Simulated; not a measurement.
# B4Gd2, r2SCAN +U: a self-consistent calculation at fixed positions

Program: an electronic-structure code (development build), plane waves with its own PAW datasets. The cell is strained, with displaced atoms. It was generated, and needn't be a real material.

## Input

Lengths are in Å, energies in eV and positions fractional. Keys for the starting density, mixing and convergence are left out.

```yaml
crystal:
  lattice:
    - [4.956628, 2.792321, 0.04878]
    - [-1.669763, 2.822726, -0.029188]
    - [0.046287, -0.013293, 3.924363]
  atoms:
    - { symbol: B, position: [0.135048, 0.497315, 0.499224] }
    - { symbol: B, position: [0.627703, 0.057807, 0.540154] }
    - { symbol: B, position: [0.311156, 0.971852, 0.531093] }
    - { symbol: B, position: [0.817926, 0.482886, 0.51267] }
    - { symbol: Gd, position: [0.995137, 0.997335, 0.981267] }
    - { symbol: Gd, position: [0.525344, 0.505149, 0.970872] }
kpoints:
  mp_grid: { grid: [3, 6, 5], shift: [0.0, 0.0, 0.0] }
magnetization:
  spin_polarized: false
scf:
  occupations: { method: gaussian, width: 0.0156 }
hamiltonian:
  pseudopotentials: { kind: paw }
  xc: r2scan
  hubbard:
    projectors: all-electron-ortho-atomic
    sites: [{ species: Gd, l: f, u_eff: 6.81 }]
basis:
  ecutwfc: 500
```

## Result

- Free energy: -19301.0627 eV per cell, -3216.8438 eV per atom (its zero depends on the PAW datasets)
- Energy extrapolated to zero smearing: -19301.0626 eV per cell
- Valence electrons: 48
- k-points at the start of the run: 46
- Spin: not polarised

Electrons near each atom are the smooth valence density's integral over a sphere (radii in Å: B 1.15, Gd 1.40). The spheres may overlap, only waves up to 11 Å⁻¹ are summed, and the values aren't ionic charges.

| Atom | Electrons |
|---|---|
| B 1 | 2.98 |
| B 2 | 3.08 |
| B 3 | 2.97 |
| B 4 | 3.07 |
| Gd 5 | 16.24 |
| Gd 6 | 16.30 |

Eigenvalues of the Hubbard occupation matrices (for one spin):

- Gd 5 4f: 0.00 0.00 0.00 0.94 0.96 0.97 0.98
- Gd 6 4f: 0.00 0.00 0.00 0.93 0.97 0.98 0.98

Long-wave Fourier components of the smooth valence density, as its integral over the cell times exp(-iG·r), in electrons:

| h k l | d, Å | Re | Im |
|---|---|---|---|
| 1 0 0 | 5.687 | 0.20 | 2.75 |
| 0 0 1 | 3.924 | 17.6 | 4.97 |
| 0 1 0 | 3.279 | -0.14 | 0.05 |
| 1 0 1 | 3.255 | -0.33 | 1.13 |
| 1 0 -1 | 3.204 | 0.71 | 3.23 |
| 1 -1 0 | 2.866 | 16.9 | -1.89 |
| 2 0 0 | 2.844 | 17.9 | -3.31 |
| 1 1 0 | 2.815 | 18.0 | -1.81 |
| 0 1 -1 | 2.538 | 0.23 | 0.96 |
| 0 1 1 | 2.494 | 0.23 | 0.56 |
| 1 -1 1 | 2.341 | 18.8 | 1.65 |
| 2 0 1 | 2.321 | 17.6 | 0.59 |
| 1 1 -1 | 2.295 | 16.8 | -3.11 |
| 1 -1 -1 | 2.289 | 17.6 | -2.48 |

This state isn't known to be the ground state.
